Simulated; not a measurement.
# Cu4Al4O8, PBE +U: a self-consistent calculation at fixed positions

Program: an electronic-structure code (development build), plane waves with its own PAW datasets. The cell matches entry 9008313 of the Crystallography Open Database, at 1.005 times its volume per atom.

## Input

Lengths are in Å, energies in eV and positions fractional. Keys for the starting density, mixing and convergence are left out.

```yaml
crystal:
  lattice:
    - [1.43118031, 2.4788764, 0.0]
    - [4.29354092, -2.4788764, 0.0]
    - [0.0, 0.0, 11.31023037]
  atoms:
    - { symbol: Cu, position: [0.0, 0.33333, 0.25] }
    - { symbol: Cu, position: [0.5, 0.83333, 0.25] }
    - { symbol: Cu, position: [0.499995, 0.166665, 0.75] }
    - { symbol: Cu, position: [0.999995, 0.666665, 0.75] }
    - { symbol: Al, position: [0.0, 0.0, 0.0] }
    - { symbol: Al, position: [0.5, 0.5, 0.0] }
    - { symbol: Al, position: [0.0, 0.0, 0.5] }
    - { symbol: Al, position: [0.5, 0.5, 0.5] }
    - { symbol: O, position: [0.0, 0.33333, 0.0859] }
    - { symbol: O, position: [0.5, 0.83333, 0.0859] }
    - { symbol: O, position: [0.499995, 0.166665, 0.5859] }
    - { symbol: O, position: [0.999995, 0.666665, 0.5859] }
    - { symbol: O, position: [0.0, 0.33333, 0.4141] }
    - { symbol: O, position: [0.5, 0.83333, 0.4141] }
    - { symbol: O, position: [5.0e-06, 0.666665, 0.9141] }
    - { symbol: O, position: [0.500005, 0.166665, 0.9141] }
kpoints:
  mp_grid: { grid: [6, 4, 2], shift: [0.0, 0.0, 0.5] }
magnetization:
  spin_polarized: false
scf:
  occupations: { method: fermi_dirac }
hamiltonian:
  pseudopotentials: { kind: paw }
  xc: pbe
  hubbard:
    projectors: all-electron-ortho-atomic
    sites: [{ species: Cu, l: d, u_eff: 6.35 }]
basis:
  ecutwfc: 420
```

## Result

- Free energy: -33200.0414 eV per cell, -2075.0026 eV per atom (its zero depends on the PAW datasets)
- Energy extrapolated to zero smearing: -33200.0414 eV per cell
- Valence electrons: 136
- k-points at the start of the run: 12
- Spin: not polarised

Electrons near each atom are the smooth valence density's integral over a sphere (radii in Å: Cu 1.40, Al 1.40, O 0.95). The spheres may overlap, only waves up to 11 Å⁻¹ are summed, and the values aren't ionic charges.

| Atom | Electrons |
|---|---|
| Cu 1 | 18.98 |
| Cu 2 | 18.98 |
| Cu 3 | 18.98 |
| Cu 4 | 18.98 |
| Al 5 | 3.82 |
| Al 6 | 3.82 |
| Al 7 | 3.82 |
| Al 8 | 3.82 |
| O 9 | 5.86 |
| O 10 | 5.86 |
| O 11 | 5.86 |
| O 12 | 5.86 |
| O 13 | 5.86 |
| O 14 | 5.86 |
| O 15 | 5.86 |
| O 16 | 5.86 |

Eigenvalues of the Hubbard occupation matrices (for one spin):

- Cu 1 3d: 0.90 1.00 1.00 1.00 1.00
- Cu 2 3d: 0.90 1.00 1.00 1.00 1.00
- Cu 3 3d: 0.90 1.00 1.00 1.00 1.00
- Cu 4 3d: 0.90 1.00 1.00 1.00 1.00

Long-wave Fourier components of the smooth valence density, as its integral over the cell times exp(-iG·r), in electrons:

| h k l | d, Å | Re | Im |
|---|---|---|---|
| 0 0 2 | 5.655 | -41.4 | 0.00 |
| 0 0 4 | 2.828 | 39.2 | 0.00 |
| 0 2 0 | 2.479 | -41.5 | 0.00 |
| 1 -1 0 | 2.479 | -41.5 | 0.00 |
| 1 1 0 | 2.479 | -41.5 | 0.00 |
| 0 2 1 | 2.421 | 58.7 | 0.00 |
| 0 2 -1 | 2.421 | -58.7 | 0.00 |
| 1 -1 1 | 2.421 | 58.7 | 0.00 |
| 1 -1 -1 | 2.421 | -58.7 | 0.00 |
| 1 1 1 | 2.421 | -58.7 | 0.00 |
| 1 1 -1 | 2.421 | 58.7 | 0.00 |
| 0 2 2 | 2.270 | 18.4 | 0.00 |
| 0 2 -2 | 2.270 | 18.4 | 0.00 |
| 1 -1 2 | 2.270 | 18.4 | 0.00 |

This state isn't known to be the ground state.
